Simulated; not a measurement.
# Zn2I4TiF6Zr, r2SCAN: a self-consistent calculation at fixed positions

Program: an electronic-structure code (development build), plane waves with its own PAW datasets. The cell is a stack of two films. It was generated, and needn't be a real material.

## Input

Lengths are in Å, energies in eV and positions fractional. Keys for the starting density, mixing and convergence are left out.

```yaml
crystal:
  lattice:
    - [5.124251, 0.044163, 0.031402]
    - [-2.486884, 8.638545, 0.000271]
    - [0.053919, 0.016097, 8.732161]
  atoms:
    - { symbol: Zn, position: [0.723994, 0.417907, 0.220408] }
    - { symbol: Zn, position: [0.093444, 0.17213, 0.49538] }
    - { symbol: I, position: [0.890996, 0.761934, 0.104815] }
    - { symbol: I, position: [0.269627, 0.5284, 0.382026] }
    - { symbol: I, position: [0.15234, 0.301368, 0.059419] }
    - { symbol: I, position: [0.537562, 0.060687, 0.332439] }
    - { symbol: Ti, position: [0.223197, 0.191638, 0.815826] }
    - { symbol: F, position: [0.894074, 0.047911, 0.912192] }
    - { symbol: F, position: [0.536215, 0.331049, 0.712395] }
    - { symbol: F, position: [0.40282, 0.047659, 0.914731] }
    - { symbol: F, position: [0.008701, 0.324597, 0.718661] }
    - { symbol: F, position: [0.895933, 0.547161, 0.894776] }
    - { symbol: F, position: [0.531463, 0.832542, 0.732742] }
    - { symbol: Zr, position: [0.846593, 0.466769, 0.626059] }
kpoints:
  mp_grid: { grid: [4, 2, 2], shift: [0.0, 0.5, 0.5] }
magnetization:
  spin_polarized: false
scf:
  occupations: { method: fermi_dirac, width: 0.0382 }
  lower_state_search: "off"
hamiltonian:
  pseudopotentials: { kind: paw }
  xc: r2scan
basis:
  ecutwfc: 500
```

## Result

- Free energy: -48320.6538 eV per cell, -3451.4753 eV per atom (its zero depends on the PAW datasets)
- Energy extrapolated to zero smearing: -48320.6354 eV per cell
- Valence electrons: 158
- k-points at the start of the run: 8
- Spin: not polarised

Electrons near each atom are the smooth valence density's integral over a sphere (radii in Å: Zn 1.40, I 1.40, Ti 1.40, F 0.96, Zr 1.40). The spheres may overlap, only waves up to 11 Å⁻¹ are summed, and the values aren't ionic charges.

| Atom | Electrons |
|---|---|
| Zn 1 | 10.73 |
| Zn 2 | 10.88 |
| I 3 | 14.91 |
| I 4 | 15.07 |
| I 5 | 15.20 |
| I 6 | 14.97 |
| Ti 7 | 11.24 |
| F 8 | 6.64 |
| F 9 | 6.85 |
| F 10 | 6.62 |
| F 11 | 6.84 |
| F 12 | 6.61 |
| F 13 | 6.53 |
| Zr 14 | 10.17 |

Long-wave Fourier components of the smooth valence density, as its integral over the cell times exp(-iG·r), in electrons:

| h k l | d, Å | Re | Im |
|---|---|---|---|
| 0 0 1 | 8.732 | 9.23 | -2.15 |
| 0 1 0 | 8.660 | -11.7 | -38.0 |
| 0 1 1 | 6.160 | 20.1 | 10.5 |
| 0 1 -1 | 6.138 | -3.37 | 0.93 |
| 1 0 0 | 4.936 | 15.3 | -4.23 |
| 1 -1 0 | 4.890 | 4.62 | 1.50 |
| 0 0 2 | 4.366 | -8.17 | 9.26 |
| 0 2 0 | 4.330 | 3.80 | -0.91 |
| 1 0 1 | 4.321 | 18.9 | 12.5 |
| 1 -1 1 | 4.286 | 14.8 | -8.74 |
| 1 0 -1 | 4.274 | 12.5 | 0.61 |
| 1 -1 -1 | 4.247 | 17.7 | -18.9 |
| 0 1 2 | 3.904 | 13.6 | 19.6 |
| 0 1 -2 | 3.893 | -0.11 | -16.9 |

This state isn't known to be the ground state.
